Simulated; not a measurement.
# Si2F2O2, PBE: a self-consistent calculation at fixed positions

Program: an electronic-structure code (development build), plane waves with its own PAW datasets. The cell is a known structure type with other elements put in, then strained and with its atoms displaced. It was generated, and needn't be a real material.

## Input

Lengths are in Å, energies in eV and positions fractional. Keys for the starting density, mixing and convergence are left out.

```yaml
crystal:
  lattice:
    - [3.373338, 0.019657, -0.071216]
    - [-1.669646, 3.007734, 0.058301]
    - [-1.799094, 1.03948, 5.591193]
  atoms:
    - { symbol: Si, position: [0.230998, 0.738902, 0.717724] }
    - { symbol: Si, position: [0.773732, 0.259149, 0.279598] }
    - { symbol: F, position: [0.403118, 0.625066, 0.122353] }
    - { symbol: F, position: [0.64551, 0.364659, 0.882566] }
    - { symbol: O, position: [0.144038, 0.900979, 0.359013] }
    - { symbol: O, position: [0.908334, 0.10974, 0.664628] }
kpoints:
  mp_grid: { grid: [6, 6, 3], shift: [0.0, 0.0, 0.0] }
magnetization:
  spin_polarized: false
scf:
  occupations: { method: fermi_dirac }
  lower_state_search: "off"
hamiltonian:
  pseudopotentials: { kind: paw }
  xc: pbe
basis:
  ecutwfc: 420
```

## Result

- Free energy: -4020.0752 eV per cell, -670.0125 eV per atom (its zero depends on the PAW datasets)
- Energy extrapolated to zero smearing: -4020.0394 eV per cell
- Valence electrons: 34
- k-points at the start of the run: 56
- Spin: not polarised

Electrons near each atom are the smooth valence density's integral over a sphere (radii in Å: Si 1.40, F 0.96, O 0.95). The spheres may overlap, only waves up to 11 Å⁻¹ are summed, and the values aren't ionic charges.

| Atom | Electrons |
|---|---|
| Si 1 | 3.73 |
| Si 2 | 3.61 |
| F 3 | 6.75 |
| F 4 | 6.75 |
| O 5 | 5.74 |
| O 6 | 5.74 |

Long-wave Fourier components of the smooth valence density, as its integral over the cell times exp(-iG·r), in electrons:

| h k l | d, Å | Re | Im |
|---|---|---|---|
| 0 0 1 | 5.544 | 2.21 | 0.30 |
| 0 1 0 | 2.961 | -0.43 | -0.50 |
| 1 -1 -1 | 2.906 | -0.87 | 0.85 |
| 1 0 0 | 2.897 | -1.01 | 0.14 |
| 0 1 1 | 2.851 | -1.19 | -0.05 |
| 1 0 -1 | 2.813 | -1.04 | 0.06 |
| 0 0 2 | 2.772 | -3.55 | 0.41 |
| 1 -1 0 | 2.724 | -0.05 | -0.10 |
| 1 -1 -2 | 2.446 | -16.2 | 1.29 |
| 0 1 -1 | 2.424 | -15.9 | -0.75 |
| 1 0 1 | 2.377 | -15.6 | 3.29 |
| 0 1 2 | 2.252 | 0.57 | 1.10 |
| 1 0 -2 | 2.244 | -0.34 | -0.62 |
| 1 -1 1 | 2.151 | -0.05 | 0.08 |

This state isn't known to be the ground state.
